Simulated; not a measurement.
# Li2Tl2CaAlGeH, PBE: a self-consistent calculation at fixed positions

Program: an electronic-structure code (development build), plane waves with its own PAW datasets. The cell is a stack of two films. It was generated, and needn't be a real material.

## Input

Lengths are in Å, energies in eV and positions fractional. Keys for the starting density, mixing and convergence are left out.

```yaml
crystal:
  lattice:
    - [3.623567, 0.003176, 0.007555]
    - [0.004122, 4.753276, 0.0212]
    - [0.017999, 0.038925, 8.653946]
  atoms:
    - { symbol: Li, position: [0.399068, 0.275649, 0.127056] }
    - { symbol: Li, position: [0.403019, 0.756736, 0.36799] }
    - { symbol: Tl, position: [0.938867, 0.776487, 0.121341] }
    - { symbol: Tl, position: [0.940759, 0.221503, 0.37586] }
    - { symbol: Ca, position: [0.252078, 0.260946, 0.871889] }
    - { symbol: Al, position: [0.759491, 0.783266, 0.730756] }
    - { symbol: Ge, position: [0.266156, 0.688156, 0.578337] }
    - { symbol: H, position: [0.78124, 0.107595, 0.717304] }
kpoints:
  mp_grid: { grid: [5, 4, 2], shift: [0.5, 0.5, 0.0] }
magnetization:
  spin_polarized: false
scf:
  occupations: { method: fermi_dirac }
  lower_state_search: "off"
hamiltonian:
  pseudopotentials: { kind: paw }
  xc: pbe
basis:
  ecutwfc: 420
```

## Result

- Free energy: -29960.7294 eV per cell, -3745.0912 eV per atom (its zero depends on the PAW datasets)
- Energy extrapolated to zero smearing: -29960.6639 eV per cell
- Valence electrons: 60
- k-points at the start of the run: 20
- Spin: not polarised

Electrons near each atom are the smooth valence density's integral over a sphere (radii in Å: Li 1.40, Tl 1.40, Ca 1.40, Al 1.40, Ge 1.40, H 0.66). The spheres may overlap, only waves up to 11 Å⁻¹ are summed, and the values aren't ionic charges.

| Atom | Electrons |
|---|---|
| Li 1 | 2.85 |
| Li 2 | 3.45 |
| Tl 3 | 11.36 |
| Tl 4 | 11.30 |
| Ca 5 | 8.50 |
| Al 6 | 2.54 |
| Ge 7 | 13.28 |
| H 8 | 0.72 |

Long-wave Fourier components of the smooth valence density, as its integral over the cell times exp(-iG·r), in electrons:

| h k l | d, Å | Re | Im |
|---|---|---|---|
| 0 0 1 | 8.654 | -5.72 | -4.36 |
| 0 1 0 | 4.753 | -0.90 | 4.69 |
| 0 0 2 | 4.327 | 4.28 | -3.19 |
| 0 1 1 | 4.182 | 2.25 | -7.77 |
| 0 1 -1 | 4.150 | 3.61 | -0.78 |
| 1 0 0 | 3.623 | 11.1 | -11.6 |
| 1 0 1 | 3.347 | 11.0 | -3.34 |
| 1 0 -1 | 3.337 | -9.02 | 12.7 |
| 0 1 2 | 3.214 | 21.8 | 8.39 |
| 0 1 -2 | 3.186 | -26.9 | 2.42 |
| 0 0 3 | 2.885 | -4.02 | 0.00 |
| 1 1 0 | 2.884 | 6.10 | 4.51 |
| 1 -1 0 | 2.879 | -0.63 | 6.53 |
| 1 0 2 | 2.784 | -2.20 | -4.95 |

This state isn't known to be the ground state.
